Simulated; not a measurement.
# Os2Si2La, a composed functional: a self-consistent calculation at fixed positions

Program: an electronic-structure code (development build), plane waves with its own PAW datasets. The cell is a slab in vacuum. It was generated, and needn't be a real material.

## Input

Lengths are in Å, energies in eV and positions fractional. Keys for the starting density, mixing and convergence are left out.

```yaml
crystal:
  lattice:
    - [4.139197, 0.0, 0.0]
    - [2.065918, -5.373112, 0.0]
    - [0.0, 0.0, 13.590975]
  atoms:
    - { symbol: Os, position: [0.605489, 0.776797, 0.270098] }
    - { symbol: Os, position: [0.189528, 0.619909, 0.116574] }
    - { symbol: Si, position: [0.370932, 0.274998, 0.013831] }
    - { symbol: Si, position: [0.587074, 0.840886, 0.083947] }
    - { symbol: La, position: [0.90566, 0.207097, 0.187359] }
kpoints:
  mp_grid: { grid: [5, 4, 1], shift: [0.5, 0.5, 0.0] }
magnetization:
  spin_polarized: false
scf:
  occupations: { method: fermi_dirac }
  lower_state_search: "off"
hamiltonian:
  pseudopotentials: { kind: paw }
  xc: { exchange: { slater: 0.56, b88: 0.44 }, correlation: vwn5 }
basis:
  ecutwfc: 420
```

## Result

- Free energy: -30028.8352 eV per cell, -6005.7670 eV per atom (its zero depends on the PAW datasets)
- Energy extrapolated to zero smearing: -30028.7146 eV per cell
- Valence electrons: 51
- k-points at the start of the run: 10
- Spin: not polarised

Electrons near each atom are the smooth valence density's integral over a sphere (radii in Å: Os 1.40, Si 1.40, La 1.40). The spheres may overlap, only waves up to 11 Å⁻¹ are summed, and the values aren't ionic charges.

| Atom | Electrons |
|---|---|
| Os 1 | 14.52 |
| Os 2 | 14.89 |
| Si 3 | 3.26 |
| Si 4 | 3.54 |
| La 5 | 8.23 |

Long-wave Fourier components of the smooth valence density, as its integral over the cell times exp(-iG·r), in electrons:

| h k l | d, Å | Re | Im |
|---|---|---|---|
| 0 0 1 | 13.591 | 20.6 | -37.5 |
| 0 0 2 | 6.795 | -13.9 | -20.1 |
| 0 1 0 | 5.373 | -4.45 | 14.5 |
| 0 1 1 | 4.997 | 7.14 | 3.42 |
| 0 1 -1 | 4.997 | -18.7 | -0.02 |
| 0 0 3 | 4.530 | -6.96 | 1.24 |
| 0 1 2 | 4.215 | -1.81 | -0.41 |
| 0 1 -2 | 4.215 | -5.91 | -14.4 |
| 1 0 0 | 3.864 | -2.77 | -0.83 |
| 1 1 0 | 3.862 | -2.64 | -0.05 |
| 1 0 1 | 3.716 | 6.38 | -5.09 |
| 1 0 -1 | 3.716 | 0.46 | -10.3 |
| 1 1 1 | 3.715 | -0.75 | 10.3 |
| 1 1 -1 | 3.715 | 7.17 | 5.34 |

This state isn't known to be the ground state.
